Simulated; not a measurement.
# CuCd, PBE: a self-consistent calculation at fixed positions

Program: an electronic-structure code (development build), plane waves with its own PAW datasets. The cell is a known structure type with other elements put in, then strained and with its atoms displaced. It was generated, and needn't be a real material.

## Input

Lengths are in Å, energies in eV and positions fractional. Keys for the starting density, mixing and convergence are left out.

```yaml
crystal:
  lattice:
    - [3.204209, -0.048119, -0.0232]
    - [-0.048119, 3.194708, -5.4e-05]
    - [-0.0232, -5.4e-05, 3.219517]
  atoms:
    - { symbol: Cu, position: [0.937298, 0.983929, 0.034958] }
    - { symbol: Cd, position: [0.514228, 0.430298, 0.425905] }
kpoints:
  mp_grid: { grid: [6, 6, 6], shift: [0.5, 0.0, 0.5] }
magnetization:
  spin_polarized: false
scf:
  occupations: { method: fermi_dirac }
  lower_state_search: "off"
hamiltonian:
  pseudopotentials: { kind: paw }
  xc: pbe
basis:
  ecutwfc: 420
```

## Result

- Free energy: -14879.1168 eV per cell, -7439.5584 eV per atom (its zero depends on the PAW datasets)
- Energy extrapolated to zero smearing: -14879.1073 eV per cell
- Valence electrons: 39
- k-points at the start of the run: 108
- Spin: not polarised

Electrons near each atom are the smooth valence density's integral over a sphere (radii in Å: Cu 1.40, Cd 1.40). The spheres may overlap, only waves up to 11 Å⁻¹ are summed, and the values aren't ionic charges.

| Atom | Electrons |
|---|---|
| Cu 1 | 18.57 |
| Cd 2 | 18.90 |

Long-wave Fourier components of the smooth valence density, as its integral over the cell times exp(-iG·r), in electrons:

| h k l | d, Å | Re | Im |
|---|---|---|---|
| 0 0 1 | 3.219 | 2.09 | -9.63 |
| 1 0 0 | 3.203 | -0.14 | 7.03 |
| 0 1 0 | 3.194 | 2.22 | -4.45 |
| 1 -1 0 | 2.296 | 21.3 | -1.77 |
| 1 0 -1 | 2.287 | 19.3 | 1.58 |
| 0 1 -1 | 2.268 | 22.4 | 3.63 |
| 0 1 1 | 2.267 | 18.9 | 6.83 |
| 1 0 1 | 2.254 | 22.0 | 6.02 |
| 1 1 0 | 2.228 | 20.6 | 9.40 |
| 1 -1 -1 | 1.878 | 4.76 | 12.4 |
| 1 -1 1 | 1.861 | 2.32 | 1.30 |
| 1 1 -1 | 1.841 | -0.19 | 7.93 |
| 1 1 1 | 1.823 | 4.54 | -3.07 |
| 0 0 2 | 1.610 | 12.4 | 1.38 |

This state isn't known to be the ground state.
